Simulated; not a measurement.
# N6K4B2Li2, r2SCAN: a self-consistent calculation at fixed positions

Program: an electronic-structure code (development build), plane waves with its own PAW datasets. The cell is a known structure type with other elements put in, then strained and with its atoms displaced. It was generated, and needn't be a real material.

## Input

Lengths are in Å, energies in eV and positions fractional. Keys for the starting density, mixing and convergence are left out.

```yaml
crystal:
  lattice:
    - [4.446674, 3.098812, -0.144024]
    - [4.470875, -3.13368, -0.086719]
    - [1.818112, 0.061271, -7.444376]
  atoms:
    - { symbol: "N", position: [0.919909, 0.566396, 0.91678] }
    - { symbol: "N", position: [0.418123, 0.079222, 0.078199] }
    - { symbol: K, position: [0.97976, 0.029436, 0.002014] }
    - { symbol: B, position: [0.478027, 0.219354, 0.210436] }
    - { symbol: B, position: [0.803651, 0.505249, 0.806533] }
    - { symbol: Li, position: [0.523219, 0.732989, 0.029108] }
    - { symbol: Li, position: [0.263271, 0.456127, 0.974836] }
    - { symbol: K, position: [0.503065, 0.187443, 0.684909] }
    - { symbol: K, position: [0.880971, 0.49805, 0.331154] }
    - { symbol: "N", position: [0.482265, 0.647386, 0.79311] }
    - { symbol: "N", position: [0.388392, 0.472224, 0.222644] }
    - { symbol: "N", position: [0.687125, 0.078977, 0.334798] }
    - { symbol: "N", position: [0.917728, 0.353589, 0.657973] }
    - { symbol: K, position: [0.147879, 0.845345, 0.504668] }
kpoints:
  mp_grid: { grid: [4, 4, 3], shift: [0.0, 0.5, 0.0] }
magnetization:
  spin_polarized: false
scf:
  occupations: { method: gaussian, width: 0.1275 }
  lower_state_search: "off"
hamiltonian:
  pseudopotentials: { kind: paw }
  xc: r2scan
basis:
  ecutwfc: 500
```

## Result

- Free energy: -9200.7860 eV per cell, -657.1990 eV per atom (its zero depends on the PAW datasets)
- Energy extrapolated to zero smearing: -9200.7345 eV per cell
- Valence electrons: 78
- k-points at the start of the run: 24
- Spin: not polarised

Electrons near each atom are the smooth valence density's integral over a sphere (radii in Å: N 1.02, K 1.40, B 1.15, Li 1.40). The spheres may overlap, only waves up to 11 Å⁻¹ are summed, and the values aren't ionic charges.

| Atom | Electrons |
|---|---|
| N 1 | 5.05 |
| N 2 | 4.82 |
| K 3 | 7.95 |
| B 4 | 4.57 |
| B 5 | 4.57 |
| Li 6 | 3.74 |
| Li 7 | 3.77 |
| K 8 | 7.91 |
| K 9 | 7.92 |
| N 10 | 4.64 |
| N 11 | 4.99 |
| N 12 | 4.67 |
| N 13 | 4.80 |
| K 14 | 7.83 |

Long-wave Fourier components of the smooth valence density, as its integral over the cell times exp(-iG·r), in electrons:

| h k l | d, Å | Re | Im |
|---|---|---|---|
| 0 0 1 | 7.394 | 5.28 | 0.25 |
| 0 1 0 | 5.077 | -3.77 | -5.63 |
| 1 0 0 | 5.019 | -0.40 | 2.79 |
| 1 0 1 | 4.520 | -3.09 | -1.36 |
| 0 1 1 | 4.488 | -0.86 | -1.55 |
| 1 1 0 | 4.304 | 1.00 | 1.20 |
| 1 1 1 | 4.234 | 2.85 | -0.50 |
| 0 1 -1 | 3.937 | 0.83 | 2.25 |
| 1 0 -1 | 3.862 | -2.34 | -1.36 |
| 0 0 2 | 3.697 | -0.43 | 1.09 |
| 1 1 -1 | 3.356 | -9.10 | -2.23 |
| 1 1 2 | 3.259 | 9.06 | -4.03 |
| 1 0 2 | 3.249 | 5.70 | 1.28 |
| 0 1 2 | 3.209 | 4.50 | 0.40 |

This state isn't known to be the ground state.
